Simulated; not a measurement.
# Pd2P2O8, a composed functional +U: a self-consistent calculation at fixed positions

Program: an electronic-structure code (development build), plane waves with its own PAW datasets. The cell is a known structure type with other elements put in, at an estimated volume. It was generated, and needn't be a real material.

## Input

Lengths are in Å, energies in eV and positions fractional. Keys for the starting density, mixing and convergence are left out.

```yaml
crystal:
  lattice:
    - [5.01643189, 0.0, 0.0]
    - [-2.47720863, 4.35620813, 0.0]
    - [0.0, 0.0, 8.19702651]
  atoms:
    - { symbol: Pd, position: [0.3539, 0.6361, 0.0625] }
    - { symbol: Pd, position: [0.6461, 0.3639, 0.5625] }
    - { symbol: P, position: [0.3137, 0.6982, 0.4371] }
    - { symbol: P, position: [0.6863, 0.3018, 0.9371] }
    - { symbol: O, position: [0.3346, 0.6673, 0.2621] }
    - { symbol: O, position: [0.6654, 0.3327, 0.7621] }
    - { symbol: O, position: [0.545, 0.978, 0.9774] }
    - { symbol: O, position: [0.455, 0.022, 0.4774] }
    - { symbol: O, position: [0.007, 0.451, 0.9837] }
    - { symbol: O, position: [0.993, 0.549, 0.4837] }
    - { symbol: O, position: [0.535, 0.441, 0.0247] }
    - { symbol: O, position: [0.465, 0.559, 0.5247] }
kpoints:
  mp_grid: { grid: [4, 4, 3], shift: [0.5, 0.5, 0.0] }
magnetization:
  spin_polarized: false
scf:
  occupations: { method: fermi_dirac }
  lower_state_search: "off"
hamiltonian:
  pseudopotentials: { kind: paw }
  xc: { exchange: r2scan, correlation: pbe }
  hubbard:
    projectors: all-electron-ortho-atomic
    sites: [{ species: Pd, l: d, u_eff: 1.17 }]
basis:
  ecutwfc: 500
```

## Result

- Free energy: -20010.8151 eV per cell, -1667.5679 eV per atom (its zero depends on the PAW datasets)
- Energy extrapolated to zero smearing: -20010.6628 eV per cell
- Valence electrons: 94
- k-points at the start of the run: 16
- Spin: not polarised

Electrons near each atom are the smooth valence density's integral over a sphere (radii in Å: Pd 1.40, P 1.39, O 0.95). The spheres may overlap, only waves up to 11 Å⁻¹ are summed, and the values aren't ionic charges.

| Atom | Electrons |
|---|---|
| Pd 1 | 20.65 |
| Pd 2 | 20.65 |
| P 3 | 11.79 |
| P 4 | 11.79 |
| O 5 | 6.32 |
| O 6 | 6.32 |
| O 7 | 6.32 |
| O 8 | 6.32 |
| O 9 | 6.33 |
| O 10 | 6.33 |
| O 11 | 6.32 |
| O 12 | 6.32 |

Eigenvalues of the Hubbard occupation matrices (for one spin):

- Pd 1 4d: 0.70 0.70 0.74 0.96 0.97
- Pd 2 4d: 0.70 0.70 0.74 0.96 0.97

Long-wave Fourier components of the smooth valence density, as its integral over the cell times exp(-iG·r), in electrons:

| h k l | d, Å | Re | Im |
|---|---|---|---|
| 1 0 0 | 4.361 | -34.7 | 0.00 |
| 0 1 0 | 4.356 | -35.2 | 0.00 |
| 1 -1 0 | 4.334 | -25.9 | 0.00 |
| 0 0 2 | 4.098 | 43.0 | -12.3 |
| 1 0 1 | 3.850 | -18.6 | -10.3 |
| 1 0 -1 | 3.850 | 18.6 | -10.3 |
| 0 1 1 | 3.847 | 17.8 | 8.43 |
| 0 1 -1 | 3.847 | -17.8 | 8.43 |
| 1 -1 1 | 3.831 | 18.1 | 22.5 |
| 1 -1 -1 | 3.831 | -18.1 | 22.5 |
| 1 0 2 | 2.986 | -14.0 | 10.3 |
| 1 0 -2 | 2.986 | -14.0 | -10.3 |
| 0 1 2 | 2.985 | -14.7 | 12.5 |
| 0 1 -2 | 2.985 | -14.7 | -12.5 |

This state isn't known to be the ground state.
